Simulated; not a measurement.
# SeSn, a composed functional: a self-consistent calculation at fixed positions

Program: an electronic-structure code (development build), plane waves with its own PAW datasets. The cell is a known structure type with other elements put in, at an estimated volume. It was generated, and needn't be a real material.

## Input

Lengths are in Å, energies in eV and positions fractional. Keys for the starting density, mixing and convergence are left out.

```yaml
crystal:
  lattice:
    - [0.0, 3.033644, 3.033644]
    - [3.033644, 0.0, 3.033644]
    - [3.033644, 3.033644, 0.0]
  atoms:
    - { symbol: Se, position: [0.5, 0.5, 0.5] }
    - { symbol: Sn, position: [0.0, 0.0, 0.0] }
kpoints:
  mp_grid: { grid: [5, 5, 5], shift: [0.0, 0.0, 0.0] }
magnetization:
  spin_polarized: false
scf:
  occupations: { method: gaussian, width: 0.0165 }
  lower_state_search: "off"
hamiltonian:
  pseudopotentials: { kind: paw }
  xc:
    exchange: { pbe: { weight: 1.0, kappa: 1.103, mu: 0.1146 } }
    correlation: lda
basis:
  ecutwfc: 420
```

## Result

- Free energy: -11443.4682 eV per cell, -5721.7341 eV per atom (its zero depends on the PAW datasets)
- Energy extrapolated to zero smearing: -11443.4682 eV per cell
- Valence electrons: 30
- k-points at the start of the run: 10
- Spin: not polarised

Electrons near each atom are the smooth valence density's integral over a sphere (radii in Å: Se 1.40, Sn 1.40). The spheres may overlap, only waves up to 11 Å⁻¹ are summed, and the values aren't ionic charges.

| Atom | Electrons |
|---|---|
| Se 1 | 14.96 |
| Sn 2 | 12.01 |

Long-wave Fourier components of the smooth valence density, as its integral over the cell times exp(-iG·r), in electrons:

| h k l | d, Å | Re | Im |
|---|---|---|---|
| 1 1 1 | 3.503 | -2.83 | 0.00 |
| 0 0 1 | 3.503 | -2.83 | 0.00 |
| 0 1 0 | 3.503 | -2.83 | 0.00 |
| 1 0 0 | 3.503 | -2.83 | 0.00 |
| 0 1 1 | 3.034 | 19.2 | 0.00 |
| 1 0 1 | 3.034 | 19.2 | 0.00 |
| 1 1 0 | 3.034 | 19.2 | 0.00 |
| 0 1 -1 | 2.145 | 14.0 | 0.00 |
| 1 0 -1 | 2.145 | 14.0 | 0.00 |
| 1 1 2 | 2.145 | 14.0 | 0.00 |
| 1 2 1 | 2.145 | 14.0 | 0.00 |
| 1 -1 0 | 2.145 | 14.0 | 0.00 |
| 2 1 1 | 2.145 | 14.0 | 0.00 |
| 2 2 1 | 1.829 | -2.43 | 0.00 |

This state isn't known to be the ground state.
